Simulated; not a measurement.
# Cs2Hg2Se2, a composed functional: a self-consistent calculation at fixed positions

Program: an electronic-structure code (development build), plane waves with its own PAW datasets. The cell is a known structure type with other elements put in, at an estimated volume. It was generated, and needn't be a real material.

## Input

Lengths are in Å, energies in eV and positions fractional. Keys for the starting density, mixing and convergence are left out.

```yaml
crystal:
  lattice:
    - [3.737823, 4.499473, 0.0]
    - [3.737823, -4.499473, 0.0]
    - [0.0, 0.0, -7.15951]
  atoms:
    - { symbol: Cs, position: [0.3721, 0.6279, 0.75] }
    - { symbol: Cs, position: [0.6279, 0.3721, 0.25] }
    - { symbol: Hg, position: [0.0, 0.0, 0.0] }
    - { symbol: Hg, position: [0.0, 0.0, 0.5] }
    - { symbol: Se, position: [0.8036, 0.1964, 0.75] }
    - { symbol: Se, position: [0.1964, 0.8036, 0.25] }
kpoints:
  mp_grid: { grid: [3, 3, 3], shift: [0.0, 0.0, 0.0] }
magnetization:
  spin_polarized: false
scf:
  occupations: { method: fermi_dirac, width: 0.1196 }
  lower_state_search: "off"
hamiltonian:
  pseudopotentials: { kind: paw }
  xc:
    exchange: { pbe: { weight: 1.0, kappa: 1.247, mu: 0.2716 } }
    correlation: pbesol
basis:
  ecutwfc: 420
```

## Result

- Free energy: -50355.5940 eV per cell, -8392.5990 eV per atom (its zero depends on the PAW datasets)
- Energy extrapolated to zero smearing: -50355.4783 eV per cell
- Valence electrons: 90
- k-points at the start of the run: 8
- Spin: not polarised

Electrons near each atom are the smooth valence density's integral over a sphere (radii in Å: Cs 1.40, Hg 1.40, Se 1.40). The spheres may overlap, only waves up to 11 Å⁻¹ are summed, and the values aren't ionic charges.

| Atom | Electrons |
|---|---|
| Cs 1 | 6.70 |
| Cs 2 | 6.70 |
| Hg 3 | 18.68 |
| Hg 4 | 18.68 |
| Se 5 | 15.07 |
| Se 6 | 15.07 |

Long-wave Fourier components of the smooth valence density, as its integral over the cell times exp(-iG·r), in electrons:

| h k l | d, Å | Re | Im |
|---|---|---|---|
| 0 1 0 | 5.750 | 35.3 | 0.00 |
| 1 0 0 | 5.750 | 35.3 | 0.00 |
| 1 -1 0 | 4.500 | 10.5 | 0.00 |
| 0 1 1 | 4.483 | 17.7 | 0.00 |
| 0 1 -1 | 4.483 | -17.7 | 0.00 |
| 1 0 1 | 4.483 | -17.7 | 0.00 |
| 1 0 -1 | 4.483 | 17.7 | 0.00 |
| 1 -1 1 | 3.810 | -24.3 | 0.00 |
| 1 -1 -1 | 3.810 | 24.3 | 0.00 |
| 1 1 0 | 3.738 | 62.3 | 0.00 |
| 0 0 2 | 3.580 | -4.03 | 0.00 |
| 0 1 2 | 3.039 | 22.3 | 0.00 |
| 0 1 -2 | 3.039 | 22.3 | 0.00 |
| 1 0 2 | 3.039 | 22.3 | 0.00 |

This state isn't known to be the ground state.
